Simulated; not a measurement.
# Sn2Se8Cu4Hg2, PBE +U: a self-consistent calculation at fixed positions

Program: an electronic-structure code (development build), plane waves with its own PAW datasets. The cell is a slab in vacuum. It was generated, and needn't be a real material.

## Input

Lengths are in Å, energies in eV and positions fractional. Keys for the starting density, mixing and convergence are left out.

```yaml
crystal:
  lattice:
    - [7.108862, 0.0, 0.0]
    - [2.841374, -5.229637, 0.0]
    - [0.0, 0.0, 27.06745773]
  atoms:
    - { symbol: Sn, position: [0.233917, 0.412434, 0.4241799] }
    - { symbol: Sn, position: [0.569418, 0.341871, 0.60960988] }
    - { symbol: Se, position: [0.88494, 0.356321, 0.39848507] }
    - { symbol: Se, position: [0.291641, 0.185795, 0.59392635] }
    - { symbol: Se, position: [0.5449, 0.999617, 0.43807385] }
    - { symbol: Se, position: [0.901332, 0.952723, 0.6228338] }
    - { symbol: Se, position: [0.128367, 0.74559, 0.49301422] }
    - { symbol: Se, position: [0.481478, 0.677098, 0.68596977] }
    - { symbol: Se, position: [0.357443, 0.571385, 0.34744503] }
    - { symbol: Se, position: [0.714433, 0.496427, 0.52797348] }
    - { symbol: Cu, position: [0.797761, 0.193231, 0.472151] }
    - { symbol: Cu, position: [0.201912, 0.084017, 0.65699547] }
    - { symbol: Cu, position: [0.663779, 0.718491, 0.36691978] }
    - { symbol: Cu, position: [0.952109, 0.638251, 0.55703691] }
    - { symbol: Hg, position: [0.00337, 0.003436, 0.31403023] }
    - { symbol: Hg, position: [0.415948, 0.900504, 0.51951893] }
kpoints:
  mp_grid: { grid: [3, 4, 1], shift: [0.5, 0.5, 0.0] }
magnetization:
  spin_polarized: false
scf:
  occupations: { method: fermi_dirac }
  lower_state_search: "off"
hamiltonian:
  pseudopotentials: { kind: paw }
  xc: pbe
  hubbard:
    projectors: all-electron-ortho-atomic
    sites: [{ species: Cu, l: d, u_eff: 2.46 }]
efield:
  axis: 3
  dipole_correction: true
basis:
  ecutwfc: 420
```

## Result

- Free energy: -109925.7476 eV per cell, -6870.3592 eV per atom (its zero depends on the PAW datasets)
- Energy extrapolated to zero smearing: -109925.6160 eV per cell
- Valence electrons: 272
- k-points at the start of the run: 6
- Spin: not polarised

Electrons near each atom are the smooth valence density's integral over a sphere (radii in Å: Sn 1.40, Se 1.40, Cu 1.40, Hg 1.40). The spheres may overlap, only waves up to 11 Å⁻¹ are summed, and the values aren't ionic charges.

| Atom | Electrons |
|---|---|
| Sn 1 | 12.29 |
| Sn 2 | 12.23 |
| Se 3 | 15.13 |
| Se 4 | 15.42 |
| Se 5 | 15.16 |
| Se 6 | 15.03 |
| Se 7 | 15.08 |
| Se 8 | 14.83 |
| Se 9 | 14.89 |
| Se 10 | 15.33 |
| Cu 11 | 18.59 |
| Cu 12 | 18.74 |
| Cu 13 | 18.53 |
| Cu 14 | 18.50 |
| Hg 15 | 18.44 |
| Hg 16 | 18.80 |

Eigenvalues of the Hubbard occupation matrices (for one spin):

- Cu 11 3d: 0.97 0.98 0.98 0.99 0.99
- Cu 12 3d: 0.95 0.97 0.98 0.99 0.99
- Cu 13 3d: 0.97 0.98 0.99 0.99 0.99
- Cu 14 3d: 0.97 0.97 0.98 0.99 0.99

Long-wave Fourier components of the smooth valence density, as its integral over the cell times exp(-iG·r), in electrons:

| h k l | d, Å | Re | Im |
|---|---|---|---|
| 0 0 1 | 27.067 | -209 | -0.14 |
| 0 0 2 | 13.534 | 74.4 | -2.14 |
| 0 0 3 | 9.023 | 25.8 | 5.44 |
| 0 0 4 | 6.767 | -37.2 | -6.39 |
| 1 0 0 | 6.246 | -0.48 | 3.11 |
| 1 0 1 | 6.087 | 17.2 | -20.1 |
| 1 0 -1 | 6.087 | -16.4 | 2.20 |
| 1 0 2 | 5.671 | -20.7 | 19.5 |
| 1 0 -2 | 5.671 | 21.8 | 18.2 |
| 1 1 0 | 5.508 | 14.7 | -29.6 |
| 0 0 5 | 5.413 | -5.40 | 4.25 |
| 1 1 1 | 5.397 | 8.80 | 6.85 |
| 1 1 -1 | 5.397 | -8.99 | 25.6 |
| 0 1 0 | 5.230 | 12.1 | 12.0 |

This state isn't known to be the ground state.
